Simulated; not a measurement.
# Mn4Ce4Sn4, a composed functional: a self-consistent calculation at fixed positions

Program: an electronic-structure code (development build), plane waves with its own PAW datasets. The cell is a known structure type with other elements put in, then strained and with its atoms displaced. It was generated, and needn't be a real material.

## Input

Lengths are in Å, energies in eV and positions fractional. Keys for the starting density, mixing and convergence are left out.

```yaml
crystal:
  lattice:
    - [7.4144, -0.008038, 0.005459]
    - [-0.00503, 4.634093, 0.001111]
    - [0.005872, 0.001909, 7.973241]
  atoms:
    - { symbol: Mn, position: [0.193764, 0.2708, 0.078584] }
    - { symbol: Mn, position: [0.272392, 0.6793, 0.573688] }
    - { symbol: Mn, position: [0.670567, 0.226072, 0.397889] }
    - { symbol: Mn, position: [0.78678, 0.792588, 0.892978] }
    - { symbol: Ce, position: [0.984773, 0.238278, 0.715664] }
    - { symbol: Ce, position: [0.480657, 0.752523, 0.201401] }
    - { symbol: Ce, position: [0.533788, 0.279318, 0.763976] }
    - { symbol: Ce, position: [0.984068, 0.775487, 0.287214] }
    - { symbol: Sn, position: [0.254036, 0.182281, 0.416366] }
    - { symbol: Sn, position: [0.215558, 0.794554, 0.932656] }
    - { symbol: Sn, position: [0.828349, 0.282057, 0.122739] }
    - { symbol: Sn, position: [0.700159, 0.744422, 0.576015] }
kpoints:
  mp_grid: { grid: [3, 4, 3], shift: [0.0, 0.5, 0.0] }
magnetization:
  spin_polarized: false
scf:
  occupations: { method: gaussian, width: 0.0165 }
  lower_state_search: standard
hamiltonian:
  pseudopotentials: { kind: paw }
  xc: { exchange: r2scan, correlation: pbe }
basis:
  ecutwfc: 500
```

## Result

- Free energy: -66117.9208 eV per cell, -5509.8267 eV per atom (its zero depends on the PAW datasets)
- Energy extrapolated to zero smearing: -66117.9197 eV per cell
- Valence electrons: 164
- k-points at the start of the run: 18
- Spin: not polarised

Electrons near each atom are the smooth valence density's integral over a sphere (radii in Å: Mn 1.40, Ce 1.40, Sn 1.40). The spheres may overlap, only waves up to 11 Å⁻¹ are summed, and the values aren't ionic charges.

| Atom | Electrons |
|---|---|
| Mn 1 | 14.46 |
| Mn 2 | 14.31 |
| Mn 3 | 14.45 |
| Mn 4 | 14.32 |
| Ce 5 | 9.32 |
| Ce 6 | 9.31 |
| Ce 7 | 9.34 |
| Ce 8 | 9.41 |
| Sn 9 | 12.49 |
| Sn 10 | 12.46 |
| Sn 11 | 12.51 |
| Sn 12 | 12.52 |

Long-wave Fourier components of the smooth valence density, as its integral over the cell times exp(-iG·r), in electrons:

| h k l | d, Å | Re | Im |
|---|---|---|---|
| 0 0 1 | 7.973 | -2.67 | -3.79 |
| 1 0 0 | 7.414 | 4.10 | -0.01 |
| 1 0 1 | 5.434 | 12.6 | -3.60 |
| 1 0 -1 | 5.426 | 18.7 | 0.07 |
| 0 1 0 | 4.634 | 3.65 | -0.62 |
| 0 1 1 | 4.007 | -17.4 | -1.82 |
| 0 1 -1 | 4.006 | 20.8 | 2.78 |
| 0 0 2 | 3.987 | 13.5 | -0.81 |
| 1 -1 0 | 3.933 | 1.99 | 5.28 |
| 1 1 0 | 3.926 | 2.59 | -0.76 |
| 2 0 0 | 3.707 | -45.1 | -8.96 |
| 1 -1 1 | 3.528 | 3.05 | 9.24 |
| 1 -1 -1 | 3.527 | 7.68 | -3.46 |
| 1 1 1 | 3.524 | -11.8 | -7.05 |

This state isn't known to be the ground state.
